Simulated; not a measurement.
# Ba2O6Mn, a composed functional: a self-consistent calculation at fixed positions

Program: an electronic-structure code (development build), plane waves with its own PAW datasets. The cell is a crystal's, with a point defect. It was generated, and needn't be a real material.

## Input

Lengths are in Å, energies in eV and positions fractional. Keys for the starting density, mixing and convergence are left out.

```yaml
crystal:
  lattice:
    - [0.096292, 3.870922, 4.074037]
    - [4.096357, 0.061503, 4.108827]
    - [4.167893, 3.977248, -0.010034]
  atoms:
    - { symbol: Ba, position: [0.265206, 0.252764, 0.243064] }
    - { symbol: Ba, position: [0.760114, 0.734436, 0.735803] }
    - { symbol: O, position: [0.727577, 0.279986, 0.245939] }
    - { symbol: O, position: [0.268717, 0.75193, 0.241683] }
    - { symbol: O, position: [0.253865, 0.76213, 0.737898] }
    - { symbol: O, position: [0.759565, 0.252632, 0.740353] }
    - { symbol: O, position: [0.259323, 0.255051, 0.72714] }
    - { symbol: O, position: [0.749435, 0.75124, 0.247514] }
    - { symbol: Mn, position: [0.032474, 0.97076, 0.990728] }
kpoints:
  mp_grid: { grid: [4, 4, 4], shift: [0.0, 0.0, 0.0] }
magnetization:
  spin_polarized: false
scf:
  occupations: { method: tetrahedron }
  lower_state_search: "off"
hamiltonian:
  pseudopotentials: { kind: paw }
  xc: { exchange: { pbe: 0.37, b88: 0.63 }, correlation: pbe }
basis:
  ecutwfc: 420
```

## Result

- Free energy: -19238.2540 eV per cell, -2137.5838 eV per atom (its zero depends on the PAW datasets)
- Valence electrons: 71
- k-points at the start of the run: 36
- Spin: not polarised

Electrons near each atom are the smooth valence density's integral over a sphere (radii in Å: Ba 1.40, O 0.95, Mn 1.40). The spheres may overlap, only waves up to 11 Å⁻¹ are summed, and the values aren't ionic charges.

| Atom | Electrons |
|---|---|
| Ba 1 | 7.40 |
| Ba 2 | 7.40 |
| O 3 | 5.38 |
| O 4 | 5.44 |
| O 5 | 5.48 |
| O 6 | 5.41 |
| O 7 | 5.42 |
| O 8 | 5.43 |
| Mn 9 | 14.96 |

Long-wave Fourier components of the smooth valence density, as its integral over the cell times exp(-iG·r), in electrons:

| h k l | d, Å | Re | Im |
|---|---|---|---|
| 0 0 1 | 4.718 | 11.1 | 0.65 |
| 1 1 1 | 4.700 | 13.5 | 0.53 |
| 0 1 0 | 4.603 | 10.7 | 2.26 |
| 1 0 0 | 4.550 | 10.3 | -2.45 |
| 1 1 0 | 4.096 | 11.3 | -1.15 |
| 0 1 1 | 4.081 | 11.2 | 3.58 |
| 1 0 1 | 3.891 | 11.4 | 0.39 |
| 1 2 1 | 2.900 | 7.51 | 3.34 |
| 1 0 -1 | 2.882 | 7.29 | -3.89 |
| 1 1 2 | 2.877 | 7.57 | 2.18 |
| 0 1 -1 | 2.837 | 7.38 | 0.98 |
| 2 1 1 | 2.805 | 7.24 | -0.55 |
| 1 -1 0 | 2.759 | 6.64 | -5.38 |
| 1 2 2 | 2.482 | 8.70 | 2.41 |

This state isn't known to be the ground state.
